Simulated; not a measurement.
# CaTiO3, r2SCAN0: a self-consistent calculation at fixed positions

Program: an electronic-structure code (development build), plane waves with its own PAW datasets. The cell matches entry 1011210 of the Crystallography Open Database, at 1.044 times its volume per atom.

## Input

Lengths are in Å, energies in eV and positions fractional. Keys for the starting density, mixing and convergence are left out.

```yaml
crystal:
  lattice:
    - [2.68888211, 2.72133938, 0.0]
    - [2.68888211, -2.72133938, 0.0]
    - [0.0, 0.0, -3.83097236]
  atoms:
    - { symbol: Ca, position: [0.5, 0.5, 0.0] }
    - { symbol: Ti, position: [0.0, 0.0, 0.5], spin: 1.0 }
    - { symbol: O, position: [0.0, 0.0, 0.0] }
    - { symbol: O, position: [0.5, 0.0, 0.5] }
    - { symbol: O, position: [0.0, 0.5, 0.5] }
kpoints:
  mp_grid: { grid: [3, 3, 3], shift: [0, 0, 0] }
magnetization:
  spin_polarized: true
scf:
  occupations: { method: fermi_dirac }
hamiltonian:
  pseudopotentials: { kind: paw }
  xc: r2scan0
basis:
  ecutwfc: 500
```

## Result

The hybrid ran on the mesh above. Its free energy and density were then corrected to a 5×5×5 mesh, by adding the change that an r2SCAN run showed between the two meshes.

- Free energy: -6038.2620 eV per cell, -1207.6524 eV per atom (its zero depends on the PAW datasets)
- Valence electrons: 40
- k-points at the start of the run: 8
- Spin: collinear, with every site's spin moment under 0.01 μB

Electrons near each atom are the smooth valence density's integral over a sphere (radii in Å: Ca 1.40, Ti 1.40, O 0.95). The spheres may overlap, only waves up to 11 Å⁻¹ are summed, and the values aren't ionic charges.

| Atom | Electrons |
|---|---|
| Ca 1 | 8.32 |
| Ti 2 | 12.34 |
| O 3 | 5.83 |
| O 4 | 5.84 |
| O 5 | 5.84 |

Long-wave Fourier components of the smooth valence density, as the integral over the cell of the density times exp(-iG·r), in electrons:

| h k l | d, Å | Re | Im |
|---|---|---|---|
| 0 0 1 | 3.831 | -6.86 | 0.00 |
| 0 1 0 | 3.825 | 6.85 | 0.00 |
| 1 0 0 | 3.825 | 6.85 | 0.00 |
| 1 -1 0 | 2.721 | 7.35 | 0.00 |
| 0 1 1 | 2.707 | -7.32 | 0.00 |
| 0 1 -1 | 2.707 | -7.32 | 0.00 |
| 1 0 1 | 2.707 | -7.32 | 0.00 |
| 1 0 -1 | 2.707 | -7.32 | 0.00 |
| 1 1 0 | 2.689 | 7.28 | 0.00 |
| 1 -1 1 | 2.219 | 9.30 | 0.00 |
| 1 -1 -1 | 2.219 | 9.30 | 0.00 |
| 1 1 1 | 2.201 | 9.21 | 0.00 |
| 1 1 -1 | 2.201 | 9.21 | 0.00 |
| 0 0 2 | 1.915 | 16.4 | 0.00 |

This state isn't known to be the ground state. A hybrid can settle in a wrong state on a partly filled d or f shell, so these values are doubtful.
